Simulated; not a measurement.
# CsF3Pb, a composed functional: a self-consistent calculation at fixed positions

Program: an electronic-structure code (development build), plane waves with its own PAW datasets. The cell matches entry 1542035 of the Crystallography Open Database, at 0.970 times its volume per atom.

## Input

Lengths are in Å, energies in eV and positions fractional. Keys for the starting density, mixing and convergence are left out.

```yaml
crystal:
  lattice:
    - [4.751602, 0.0, 0.0]
    - [0.0, 4.751602, 0.0]
    - [0.0, 0.0, 4.751602]
  atoms:
    - { symbol: Cs, position: [0.5, 0.5, 0.5] }
    - { symbol: F, position: [0.5, 0.0, 0.0] }
    - { symbol: F, position: [0.0, 0.5, 0.0] }
    - { symbol: F, position: [0.0, 0.0, 0.5] }
    - { symbol: Pb, position: [0.0, 0.0, 0.0] }
kpoints:
  mp_grid: { grid: [4, 4, 4], shift: [0.5, 0.5, 0.5] }
magnetization:
  spin_polarized: false
scf:
  occupations: { method: gaussian, width: 0.1824 }
  lower_state_search: "off"
hamiltonian:
  pseudopotentials: { kind: paw }
  xc:
    exchange: { pbe: { weight: 1.0, kappa: 1.073, mu: 0.1481 } }
    correlation: { pbe: { weight: 1.0, beta: 0.0324 } }
basis:
  ecutwfc: 420
```

## Result

- Free energy: -19857.8444 eV per cell, -3971.5689 eV per atom (its zero depends on the PAW datasets)
- Energy extrapolated to zero smearing: -19857.8444 eV per cell
- Valence electrons: 44
- k-points at the start of the run: 4
- Spin: not polarised

Electrons near each atom are the smooth valence density's integral over a sphere (radii in Å: Cs 1.40, F 0.96, Pb 1.40). The spheres may overlap, only waves up to 11 Å⁻¹ are summed, and the values aren't ionic charges.

| Atom | Electrons |
|---|---|
| Cs 1 | 6.68 |
| F 2 | 6.68 |
| F 3 | 6.68 |
| F 4 | 6.68 |
| Pb 5 | 11.90 |

Long-wave Fourier components of the smooth valence density, as its integral over the cell times exp(-iG·r), in electrons:

| h k l | d, Å | Re | Im |
|---|---|---|---|
| 0 0 1 | 4.752 | 11.3 | 0.00 |
| 0 1 0 | 4.752 | 11.3 | 0.00 |
| 1 0 0 | 4.752 | 11.3 | 0.00 |
| 0 1 1 | 3.360 | 6.12 | 0.00 |
| 0 1 -1 | 3.360 | 6.12 | 0.00 |
| 1 0 1 | 3.360 | 6.12 | 0.00 |
| 1 0 -1 | 3.360 | 6.12 | 0.00 |
| 1 1 0 | 3.360 | 6.12 | 0.00 |
| 1 -1 0 | 3.360 | 6.12 | 0.00 |
| 1 1 1 | 2.743 | -11.4 | 0.00 |
| 1 1 -1 | 2.743 | -11.4 | 0.00 |
| 1 -1 1 | 2.743 | -11.4 | 0.00 |
| 1 -1 -1 | 2.743 | -11.4 | 0.00 |
| 0 0 2 | 2.376 | 21.4 | 0.00 |

This state isn't known to be the ground state.
